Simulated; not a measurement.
# P8Na8, revPBE: a self-consistent calculation at fixed positions

Program: an electronic-structure code (development build), plane waves with its own PAW datasets. The cell is strained, with displaced atoms. It was generated, and needn't be a real material.

## Input

Lengths are in Å, energies in eV and positions fractional. Keys for the starting density, mixing and convergence are left out.

```yaml
crystal:
  lattice:
    - [5.948172, -0.005576, 0.007775]
    - [-0.005211, 5.556116, -0.008499]
    - [0.01306, -0.015275, 9.977579]
  atoms:
    - { symbol: P, position: [0.430012, 0.405706, 0.131817] }
    - { symbol: P, position: [0.085618, 0.60956, 0.629415] }
    - { symbol: P, position: [0.938293, 0.082293, 0.866601] }
    - { symbol: P, position: [0.575006, 0.906203, 0.36737] }
    - { symbol: P, position: [0.305772, 0.148025, 0.290911] }
    - { symbol: P, position: [0.197331, 0.849189, 0.779433] }
    - { symbol: P, position: [0.80354, 0.367064, 0.713349] }
    - { symbol: P, position: [0.687472, 0.645596, 0.214407] }
    - { symbol: Na, position: [0.407657, 0.899003, 0.030848] }
    - { symbol: Na, position: [0.093211, 0.097693, 0.525283] }
    - { symbol: Na, position: [0.90953, 0.594517, 0.957723] }
    - { symbol: Na, position: [0.587503, 0.404486, 0.473921] }
    - { symbol: Na, position: [0.142832, 0.646479, 0.323379] }
    - { symbol: Na, position: [0.361937, 0.361158, 0.828359] }
    - { symbol: Na, position: [0.630899, 0.842537, 0.672822] }
    - { symbol: Na, position: [0.871211, 0.128485, 0.176144] }
kpoints:
  mp_grid: { grid: [3, 3, 2], shift: [0.5, 0.0, 0.0] }
magnetization:
  spin_polarized: false
scf:
  occupations: { method: fermi_dirac }
  lower_state_search: "off"
hamiltonian:
  pseudopotentials: { kind: paw }
  xc: revpbe
total_charge: -2
basis:
  ecutwfc: 420
```

## Result

- Free energy: -17963.6288 eV per cell, -1122.7268 eV per atom (its zero depends on the PAW datasets)
- Energy extrapolated to zero smearing: -17963.5488 eV per cell
- Valence electrons: 114
- k-points at the start of the run: 10
- Spin: not polarised

Electrons near each atom are the smooth valence density's integral over a sphere (radii in Å: P 1.39, Na 1.40). The spheres may overlap, only waves up to 11 Å⁻¹ are summed, and the values aren't ionic charges.

| Atom | Electrons |
|---|---|
| P 1 | 4.74 |
| P 2 | 4.79 |
| P 3 | 4.69 |
| P 4 | 4.76 |
| P 5 | 4.79 |
| P 6 | 4.95 |
| P 7 | 4.67 |
| P 8 | 4.84 |
| Na 9 | 8.36 |
| Na 10 | 8.38 |
| Na 11 | 8.38 |
| Na 12 | 8.38 |
| Na 13 | 8.35 |
| Na 14 | 8.35 |
| Na 15 | 8.36 |
| Na 16 | 8.35 |

Long-wave Fourier components of the smooth valence density, as its integral over the cell times exp(-iG·r), in electrons:

| h k l | d, Å | Re | Im |
|---|---|---|---|
| 0 0 1 | 9.977 | -0.58 | 0.40 |
| 1 0 0 | 5.948 | -0.53 | -1.50 |
| 0 1 0 | 5.556 | -0.32 | 2.00 |
| 1 0 1 | 5.115 | 0.03 | 1.05 |
| 1 0 -1 | 5.103 | 0.88 | -0.84 |
| 0 0 2 | 4.989 | -3.26 | 1.01 |
| 0 1 -1 | 4.861 | 0.85 | 5.52 |
| 0 1 1 | 4.848 | -0.83 | 1.48 |
| 1 -1 0 | 4.064 | 1.98 | -1.29 |
| 1 1 0 | 4.056 | 1.25 | -2.23 |
| 1 0 2 | 3.827 | 10.8 | 1.21 |
| 1 0 -2 | 3.817 | -12.0 | -1.62 |
| 1 -1 1 | 3.769 | -6.79 | 6.79 |
| 1 -1 -1 | 3.759 | -9.40 | -5.98 |

This state isn't known to be the ground state.
